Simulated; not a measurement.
# S3AsSe, PBE: a self-consistent calculation at fixed positions

Program: an electronic-structure code (development build), plane waves with its own PAW datasets. The cell is a crystal's, with a point defect. It was generated, and needn't be a real material.

## Input

Lengths are in Å, energies in eV and positions fractional. Keys for the starting density, mixing and convergence are left out.

```yaml
crystal:
  lattice:
    - [-0.068361, 3.921629, 3.864625]
    - [3.975991, -0.020596, 3.81686]
    - [4.065479, 3.963353, -0.110085]
  atoms:
    - { symbol: S, position: [0.522495, 0.458598, 0.558079] }
    - { symbol: S, position: [0.732562, 0.761072, 0.753075] }
    - { symbol: As, position: [0.023243, 0.965092, 0.98627] }
    - { symbol: S, position: [0.270341, 0.280186, 0.238419] }
    - { symbol: Se, position: [0.413974, 0.109312, 0.903357] }
kpoints:
  mp_grid: { grid: [4, 4, 4], shift: [0.0, 0.0, 0.5] }
magnetization:
  spin_polarized: false
scf:
  occupations: { method: gaussian, width: 0.0536 }
  lower_state_search: "off"
hamiltonian:
  pseudopotentials: { kind: paw }
  xc: pbe
basis:
  ecutwfc: 420
```

## Result

- Free energy: -13026.4138 eV per cell, -2605.2828 eV per atom (its zero depends on the PAW datasets)
- Energy extrapolated to zero smearing: -13026.4104 eV per cell
- Valence electrons: 49
- k-points at the start of the run: 32
- Spin: not polarised

Electrons near each atom are the smooth valence density's integral over a sphere (radii in Å: S 1.32, As 1.40, Se 1.40). The spheres may overlap, only waves up to 11 Å⁻¹ are summed, and the values aren't ionic charges.

| Atom | Electrons |
|---|---|
| S 1 | 5.38 |
| S 2 | 5.21 |
| As 3 | 13.57 |
| S 4 | 5.14 |
| Se 5 | 15.72 |

Long-wave Fourier components of the smooth valence density, as its integral over the cell times exp(-iG·r), in electrons:

| h k l | d, Å | Re | Im |
|---|---|---|---|
| 0 0 1 | 4.673 | 19.4 | 10.1 |
| 1 0 0 | 4.606 | -4.32 | -7.93 |
| 0 1 0 | 4.535 | 17.4 | -6.69 |
| 1 1 1 | 4.502 | -2.64 | -3.01 |
| 0 1 1 | 4.052 | 19.6 | 2.93 |
| 1 0 1 | 3.952 | 2.32 | -13.9 |
| 1 1 0 | 3.893 | -4.03 | 4.08 |
| 1 0 -1 | 2.865 | 5.88 | -1.10 |
| 1 1 2 | 2.836 | 10.8 | -8.56 |
| 1 -1 0 | 2.823 | 12.1 | -13.5 |
| 0 1 -1 | 2.796 | 18.3 | -7.92 |
| 1 2 1 | 2.753 | 5.29 | 4.76 |
| 2 1 1 | 2.752 | 20.9 | 7.44 |
| 0 1 2 | 2.463 | 14.4 | 8.88 |

This state isn't known to be the ground state.
